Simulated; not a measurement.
# SeS6, r2SCAN: a self-consistent calculation at fixed positions

Program: an electronic-structure code (development build), plane waves with its own PAW datasets. The system is an isolated atom, molecule or cluster in a periodic box.

## Input

Lengths are in Å, energies in eV and positions fractional. Keys for the starting density, mixing and convergence are left out.

```yaml
crystal:
  lattice:
    - [13.11761, 0.0, 0.0]
    - [0.0, 13.11761, 0.0]
    - [0.0, 0.0, 13.11761]
  atoms:
    - { symbol: Se, position: [0.5, 0.5, 0.5], spin: 2.0 }
    - { symbol: S, position: [0.657527272, 0.5, 0.5] }
    - { symbol: S, position: [0.5, 0.657527272, 0.5] }
    - { symbol: S, position: [0.342472728, 0.5, 0.5] }
    - { symbol: S, position: [0.5, 0.342472728, 0.5] }
    - { symbol: S, position: [0.5, 0.5, 0.657527272] }
    - { symbol: S, position: [0.5, 0.5, 0.342472728] }
kpoints:
  mp_grid: { grid: [1, 1, 1], shift: [0.0, 0.0, 0.0] }
magnetization:
  spin_polarized: true
scf:
  occupations: { method: gaussian, width: 0.0105 }
hamiltonian:
  pseudopotentials: { kind: paw }
  xc: r2scan
basis:
  ecutwfc: 500
```

## Result

- Free energy: -10901.7366 eV per cell, -1557.3909 eV per atom (its zero depends on the PAW datasets)
- Energy extrapolated to zero smearing: -10901.7366 eV per cell
- Valence electrons: 52
- k-points at the start of the run: 1 (the crystal's symmetry wasn't imposed)
- Spin: collinear
- Total spin moment of the cell: about 0.0 μB

Electrons near each atom are the smooth valence density's integral over a sphere (radii in Å: Se 1.40, S 1.32). The spheres may overlap, only waves up to 11 Å⁻¹ are summed, and the values aren't ionic charges. The spin moments are the program's own, from other spheres that don't overlap.

| Atom | Electrons | Spin moment, μB |
|---|---|---|
| Se 1 | 17.09 | 0.00 |
| S 2 | 5.27 | 0.00 |
| S 3 | 5.26 | 0.23 |
| S 4 | 5.27 | 0.00 |
| S 5 | 5.26 | -0.23 |
| S 6 | 5.27 | 0.00 |
| S 7 | 5.27 | 0.00 |

Long-wave Fourier components of the smooth valence density, as its integral over the cell times exp(-iG·r), in electrons:

| h k l | d, Å | Re | Im |
|---|---|---|---|
| 0 0 1 | 13.118 | -44.8 | 0.00 |
| 0 1 0 | 13.118 | -44.8 | 0.00 |
| 1 0 0 | 13.118 | -44.8 | 0.00 |
| 0 1 1 | 9.276 | 38.1 | 0.00 |
| 0 1 -1 | 9.276 | 38.1 | 0.00 |
| 1 0 1 | 9.276 | 38.1 | 0.00 |
| 1 0 -1 | 9.276 | 38.1 | 0.00 |
| 1 1 0 | 9.276 | 38.1 | 0.00 |
| 1 -1 0 | 9.276 | 38.1 | 0.00 |
| 1 1 1 | 7.574 | -32.0 | 0.00 |
| 1 1 -1 | 7.574 | -32.0 | 0.00 |
| 1 -1 1 | 7.574 | -32.0 | 0.00 |
| 1 -1 -1 | 7.574 | -32.0 | 0.00 |
| 0 0 2 | 6.559 | 30.3 | 0.00 |

This state isn't known to be the ground state.
